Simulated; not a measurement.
# Pr3InN, r2SCAN: a self-consistent calculation at fixed positions

Program: an electronic-structure code (development build), plane waves with its own PAW datasets. The cell matches entry 1533890 of the Crystallography Open Database, at 0.965 times its volume per atom.

## Input

Lengths are in Å, energies in eV and positions fractional. Keys for the starting density, mixing and convergence are left out.

```yaml
crystal:
  lattice:
    - [4.95105476, 0.0, 0.0]
    - [0.0, 4.95105476, 0.0]
    - [0.0, 0.0, 4.95105476]
  atoms:
    - { symbol: Pr, position: [0.5, 0.5, 0.0] }
    - { symbol: Pr, position: [0.0, 0.5, 0.5] }
    - { symbol: Pr, position: [0.5, 0.0, 0.5] }
    - { symbol: In, position: [0.0, 0.0, 0.0] }
    - { symbol: "N", position: [0.5, 0.5, 0.5] }
kpoints:
  mp_grid: { grid: [4, 4, 4], shift: [0.0, 0.0, 0.0] }
magnetization:
  spin_polarized: false
scf:
  occupations: { method: fermi_dirac }
  lower_state_search: standard
hamiltonian:
  pseudopotentials: { kind: paw }
  xc: r2scan
basis:
  ecutwfc: 500
```

## Result

- Free energy: -26844.1799 eV per cell, -5368.8360 eV per atom (its zero depends on the PAW datasets)
- Energy extrapolated to zero smearing: -26843.8802 eV per cell
- Valence electrons: 57
- k-points at the start of the run: 10
- Spin: not polarised

Electrons near each atom are the smooth valence density's integral over a sphere (radii in Å: Pr 1.40, In 1.40, N 1.02). The spheres may overlap, only waves up to 11 Å⁻¹ are summed, and the values aren't ionic charges.

| Atom | Electrons |
|---|---|
| Pr 1 | 10.48 |
| Pr 2 | 10.48 |
| Pr 3 | 10.48 |
| In 4 | 11.53 |
| N 5 | 4.87 |

Long-wave Fourier components of the smooth valence density, as its integral over the cell times exp(-iG·r), in electrons:

| h k l | d, Å | Re | Im |
|---|---|---|---|
| 0 0 1 | 4.951 | -3.11 | 0.00 |
| 0 1 0 | 4.951 | -3.11 | 0.00 |
| 1 0 0 | 4.951 | -3.11 | 0.00 |
| 0 1 1 | 3.501 | 5.74 | 0.00 |
| 0 1 -1 | 3.501 | 5.74 | 0.00 |
| 1 0 1 | 3.501 | 5.74 | 0.00 |
| 1 0 -1 | 3.501 | 5.74 | 0.00 |
| 1 1 0 | 3.501 | 5.74 | 0.00 |
| 1 -1 0 | 3.501 | 5.74 | 0.00 |
| 1 1 1 | 2.858 | 19.3 | 0.00 |
| 1 1 -1 | 2.858 | 19.3 | 0.00 |
| 1 -1 1 | 2.858 | 19.3 | 0.00 |
| 1 -1 -1 | 2.858 | 19.3 | 0.00 |
| 0 0 2 | 2.475 | 21.2 | 0.00 |

This state isn't known to be the ground state.
